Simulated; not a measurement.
# V, LC-ωPBE: a self-consistent calculation at fixed positions

Program: an electronic-structure code (development build), plane waves with its own PAW datasets. The system is an isolated atom, molecule or cluster in a periodic box.

## Input

Lengths are in Å, energies in eV and positions fractional. Keys for the starting density, mixing and convergence are left out.

```yaml
crystal:
  lattice:
    - [9.615008, 0.0, 0.0]
    - [0.0, 9.653224, 0.0]
    - [0.0, 0.0, 9.143233]
  atoms:
    - { symbol: V, position: [0.5, 0.5, 0.5], spin: 3.0 }
kpoints:
  mp_grid: { grid: [1, 1, 1], shift: [0, 0, 0] }
magnetization:
  spin_polarized: true
scf:
  occupations: { method: fermi_dirac }
hamiltonian:
  pseudopotentials: { kind: paw }
  xc: lc_wpbe
basis:
  ecutwfc: 420
```

## Result

- Free energy: -2908.1541 eV per cell, -2908.1541 eV per atom (its zero depends on the PAW datasets)
- Energy extrapolated to zero smearing: -2908.1541 eV per cell
- Valence electrons: 13
- k-points at the start of the run: 1
- Spin: collinear
- Total spin moment of the cell: about 5.0 μB

Electrons near each atom are the smooth valence density's integral over a sphere (radii in Å: V 1.40). The spheres may overlap, only waves up to 11 Å⁻¹ are summed, and the values aren't ionic charges. The spin moments are the program's own, from other spheres that don't overlap.

| Atom | Electrons | Spin moment, μB |
|---|---|---|
| V 1 | 11.72 | 4.98 |

Long-wave Fourier components of the smooth valence density, as its integral over the cell times exp(-iG·r), in electrons:

| h k l | d, Å | Re | Im |
|---|---|---|---|
| 0 1 0 | 9.653 | -12.3 | 0.00 |
| 1 0 0 | 9.615 | -12.3 | 0.00 |
| 0 0 1 | 9.143 | -12.2 | 0.00 |
| 1 1 0 | 6.812 | 11.7 | 0.00 |
| 1 -1 0 | 6.812 | 11.7 | 0.00 |
| 0 1 1 | 6.638 | 11.6 | 0.00 |
| 0 1 -1 | 6.638 | 11.7 | 0.00 |
| 1 0 1 | 6.626 | 11.7 | 0.00 |
| 1 0 -1 | 6.626 | 11.6 | 0.00 |
| 1 1 1 | 5.463 | -11.1 | 0.00 |
| 1 1 -1 | 5.463 | -11.1 | 0.00 |
| 1 -1 1 | 5.463 | -11.2 | 0.00 |
| 1 -1 -1 | 5.463 | -11.1 | 0.00 |
| 0 2 0 | 4.827 | 10.7 | 0.00 |

This state isn't known to be the ground state.
